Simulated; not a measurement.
# B6Cr2Th, PBE: a self-consistent calculation at fixed positions

Program: an electronic-structure code (development build), plane waves with its own PAW datasets. The cell is strained, with displaced atoms. It was generated, and needn't be a real material.

## Input

Lengths are in Å, energies in eV and positions fractional. Keys for the starting density, mixing and convergence are left out.

```yaml
crystal:
  lattice:
    - [-1.648727, 3.347144, 4.077024]
    - [3.108098, 0.032315, -0.09696]
    - [1.716171, 3.362125, -4.063364]
  atoms:
    - { symbol: B, position: [0.553112, 0.366683, 0.90386] }
    - { symbol: B, position: [0.070855, 0.310584, 0.448768] }
    - { symbol: B, position: [0.473663, 0.735752, 0.097799] }
    - { symbol: B, position: [0.911583, 0.68342, 0.528653] }
    - { symbol: Cr, position: [0.371076, 0.757873, 0.669377] }
    - { symbol: Cr, position: [0.66445, 0.222206, 0.355447] }
    - { symbol: Th, position: [0.033403, 0.015229, 0.010418] }
    - { symbol: B, position: [0.621658, 0.538221, 0.62938] }
    - { symbol: B, position: [0.347754, 0.479379, 0.3797] }
kpoints:
  mp_grid: { grid: [4, 6, 4], shift: [0.5, 0.5, 0.5] }
magnetization:
  spin_polarized: false
scf:
  occupations: { method: fermi_dirac }
  lower_state_search: "off"
hamiltonian:
  pseudopotentials: { kind: paw }
  xc: pbe
basis:
  ecutwfc: 420
```

## Result

- Free energy: -20926.3531 eV per cell, -2325.1503 eV per atom (its zero depends on the PAW datasets)
- Energy extrapolated to zero smearing: -20926.2913 eV per cell
- Valence electrons: 58
- k-points at the start of the run: 48
- Spin: not polarised

Electrons near each atom are the smooth valence density's integral over a sphere (radii in Å: B 1.15, Cr 1.40, Th 1.40). The spheres may overlap, only waves up to 11 Å⁻¹ are summed, and the values aren't ionic charges.

| Atom | Electrons |
|---|---|
| B 1 | 3.66 |
| B 2 | 3.49 |
| B 3 | 3.24 |
| B 4 | 3.36 |
| Cr 5 | 14.81 |
| Cr 6 | 14.50 |
| Th 7 | 8.82 |
| B 8 | 3.99 |
| B 9 | 3.74 |

Long-wave Fourier components of the smooth valence density, as the integral over the cell of the density times exp(-iG·r), in electrons:

| h k l | d, Å | Re | Im |
|---|---|---|---|
| 1 0 0 | 5.162 | -10.1 | 0.24 |
| 0 0 1 | 5.136 | -9.28 | 0.27 |
| 1 0 -1 | 4.016 | -2.67 | 0.13 |
| 1 0 1 | 3.354 | 17.9 | -5.38 |
| 1 -1 -1 | 2.958 | 15.6 | -2.68 |
| 0 1 1 | 2.839 | -10.5 | -0.62 |
| 0 1 0 | 2.835 | 0.57 | 0.27 |
| 1 -1 0 | 2.794 | -9.28 | 2.78 |
| 2 0 0 | 2.581 | 0.73 | -0.34 |
| 0 0 2 | 2.568 | -1.31 | 0.97 |
| 2 0 -1 | 2.491 | 16.6 | -3.59 |
| 1 0 -2 | 2.482 | 17.4 | 0.16 |
| 1 -1 -2 | 2.381 | 0.46 | -0.20 |
| 2 -1 -1 | 2.360 | -0.16 | 0.74 |

This state isn't known to be the ground state. Spin polarisation was switched off, and a magnetic state may lie much lower.
